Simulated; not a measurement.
# Yb7Ge, r2SCAN: a self-consistent calculation at fixed positions

Program: an electronic-structure code (development build), plane waves with its own PAW datasets. The system is an isolated atom, molecule or cluster in a periodic box.

## Input

Lengths are in Å, energies in eV and positions fractional. Keys for the starting density, mixing and convergence are left out.

```yaml
crystal:
  lattice:
    - [15.079632, 0.0, 0.0]
    - [0.0, 15.734123, 0.0]
    - [0.0, 0.0, 15.755736]
  atoms:
    - { symbol: Yb, position: [0.401436814, 0.528127513, 0.327901991] }
    - { symbol: Yb, position: [0.554248587, 0.671647587, 0.404264869] }
    - { symbol: Yb, position: [0.342603658, 0.629161804, 0.523882361] }
    - { symbol: Ge, position: [0.486685379, 0.509255457, 0.505052245] }
    - { symbol: Yb, position: [0.657396342, 0.456350112, 0.589124171] }
    - { symbol: Yb, position: [0.513146542, 0.328352413, 0.520763056] }
    - { symbol: Yb, position: [0.431479869, 0.471408836, 0.672098009] }
    - { symbol: Yb, position: [0.617191412, 0.458621575, 0.371026553] }
kpoints:
  mp_grid: { grid: [1, 1, 1], shift: [0.0, 0.0, 0.0] }
magnetization:
  spin_polarized: false
scf:
  occupations: { method: fermi_dirac }
  lower_state_search: standard
hamiltonian:
  pseudopotentials: { kind: paw }
  xc: r2scan
basis:
  ecutwfc: 500
```

## Result

- Free energy: -100934.7954 eV per cell, -12616.8494 eV per atom (its zero depends on the PAW datasets)
- Energy extrapolated to zero smearing: -100934.4129 eV per cell
- Valence electrons: 182
- k-points at the start of the run: 1
- Spin: not polarised

Electrons near each atom are the smooth valence density's integral over a sphere (radii in Å: Yb 1.40, Ge 1.40). The spheres may overlap, only waves up to 11 Å⁻¹ are summed, and the values aren't ionic charges.

| Atom | Electrons |
|---|---|
| Yb 1 | 21.97 |
| Yb 2 | 21.96 |
| Yb 3 | 21.96 |
| Ge 4 | 13.09 |
| Yb 5 | 22.00 |
| Yb 6 | 22.02 |
| Yb 7 | 21.98 |
| Yb 8 | 21.99 |

Long-wave Fourier components of the smooth valence density, as its integral over the cell times exp(-iG·r), in electrons:

| h k l | d, Å | Re | Im |
|---|---|---|---|
| 0 0 1 | 15.756 | -138 | -10.9 |
| 0 1 0 | 15.734 | -144 | 5.41 |
| 1 0 0 | 15.080 | -143 | 0.99 |
| 0 1 1 | 11.133 | 123 | 1.88 |
| 0 1 -1 | 11.133 | 86.8 | -10.9 |
| 1 0 1 | 10.894 | 113 | 6.47 |
| 1 0 -1 | 10.894 | 103 | -14.9 |
| 1 1 0 | 10.887 | 130 | -1.69 |
| 1 -1 0 | 10.887 | 92.4 | -0.39 |
| 1 1 1 | 8.957 | -116 | 0.60 |
| 1 1 -1 | 8.957 | -79.1 | 8.21 |
| 1 -1 1 | 8.957 | -48.0 | -3.16 |
| 1 -1 -1 | 8.957 | -78.1 | 14.0 |
| 0 0 2 | 7.878 | 47.9 | 9.90 |

This state isn't known to be the ground state.
